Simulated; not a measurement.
# Dy2I2O2, PBE +U with spin-orbit coupling: a self-consistent calculation at fixed positions

Program: an electronic-structure code (development build), plane waves with its own PAW datasets. The cell is a known structure type with other elements put in, at an estimated volume. It was generated, and needn't be a real material.

## Input

Lengths are in Å, energies in eV and positions fractional. Keys for the starting density, mixing and convergence are left out.

```yaml
crystal:
  lattice:
    - [3.911091, 0.0, 0.0]
    - [0.0, 3.911091, 0.0]
    - [0.0, 0.0, 9.314245]
  atoms:
    - { symbol: Dy, position: [0.75, 0.75, 0.38386], spin: 5, spin_axis: [0.0, 0.0, 1.0] }
    - { symbol: Dy, position: [0.25, 0.25, 0.61614], spin: -5, spin_axis: [0.0, 0.0, 1.0] }
    - { symbol: I, position: [0.25, 0.25, 0.17918] }
    - { symbol: I, position: [0.75, 0.75, 0.82082] }
    - { symbol: O, position: [0.75, 0.25, 0.5] }
    - { symbol: O, position: [0.25, 0.75, 0.5] }
kpoints:
  mp_grid: { grid: [5, 5, 2], shift: [0.5, 0.5, 0.5] }
magnetization:
  noncollinear: true
  spin_orbit: true
scf:
  occupations: { method: fermi_dirac }
hamiltonian:
  pseudopotentials: { kind: paw_fr }
  xc: pbe
  hubbard:
    projectors: all-electron-ortho-atomic
    sites: [{ species: Dy, l: f, u: 7.35, j: 0.92 }]
basis:
  ecutwfc: 420
```

## Result

- Free energy: -37413.5613 eV per cell, -6235.5935 eV per atom (its zero depends on the PAW datasets)
- Energy extrapolated to zero smearing: -37413.5613 eV per cell
- Valence electrons: 86
- k-points at the start of the run: 50 (the crystal's symmetry wasn't imposed)
- Spin: spinor wavefunctions
- Total spin moment of the cell: about (0.0, -0.9, 0.0) μB

Electrons near each atom are the smooth valence density's integral over a sphere (radii in Å: Dy 1.40, I 1.40, O 0.95). The spheres may overlap, only waves up to 11 Å⁻¹ are summed, and the values aren't ionic charges. The spin moments are the program's own, under a smooth weight round each atom that overlaps its neighbours', so an atom can show some of a neighbour's spin and they needn't add up to the total.

| Atom | Electrons | Spin moment (x, y, z), μB |
|---|---|---|
| Dy 1 | 17.86 | 0.00, -0.43, 2.39 |
| Dy 2 | 17.86 | 0.00, -0.43, -2.39 |
| I 3 | 15.14 | 0.00, 0.00, 0.00 |
| I 4 | 15.14 | 0.00, 0.00, 0.00 |
| O 5 | 5.78 | 0.00, -0.02, 0.00 |
| O 6 | 5.78 | 0.00, -0.02, 0.00 |

Eigenvalues of the Hubbard occupation matrices (spin and orbital together):

- Dy 1 4f: 0.00 0.01 0.01 0.01 0.01 1.00 1.00 1.00 1.00 1.00 1.00 1.00 1.00 1.00
- Dy 2 4f: 0.00 0.01 0.01 0.01 0.01 1.00 1.00 1.00 1.00 1.00 1.00 1.00 1.00 1.00

Long-wave Fourier components of the smooth valence density, as its integral over the cell times exp(-iG·r), in electrons:

| h k l | d, Å | Re | Im |
|---|---|---|---|
| 0 0 1 | 9.314 | -25.8 | 0.00 |
| 0 0 2 | 4.657 | -2.47 | 0.00 |
| 0 1 1 | 3.606 | -2.47 | 0.00 |
| 0 1 -1 | 3.606 | 2.47 | 0.00 |
| 1 0 1 | 3.606 | -2.47 | 0.00 |
| 1 0 -1 | 3.606 | 2.47 | 0.00 |
| 0 0 3 | 3.105 | -14.7 | 0.00 |
| 0 1 2 | 2.995 | -40.5 | 0.00 |
| 0 1 -2 | 2.995 | 40.5 | 0.00 |
| 1 0 2 | 2.995 | -40.5 | 0.00 |
| 1 0 -2 | 2.995 | 40.5 | 0.00 |
| 1 1 0 | 2.766 | -33.6 | 0.00 |
| 1 -1 0 | 2.766 | 33.6 | 0.00 |
| 1 1 1 | 2.651 | 0.86 | 0.00 |

This state isn't known to be the ground state. An open f shell has many self-consistent states, and a run often ends in a higher one.
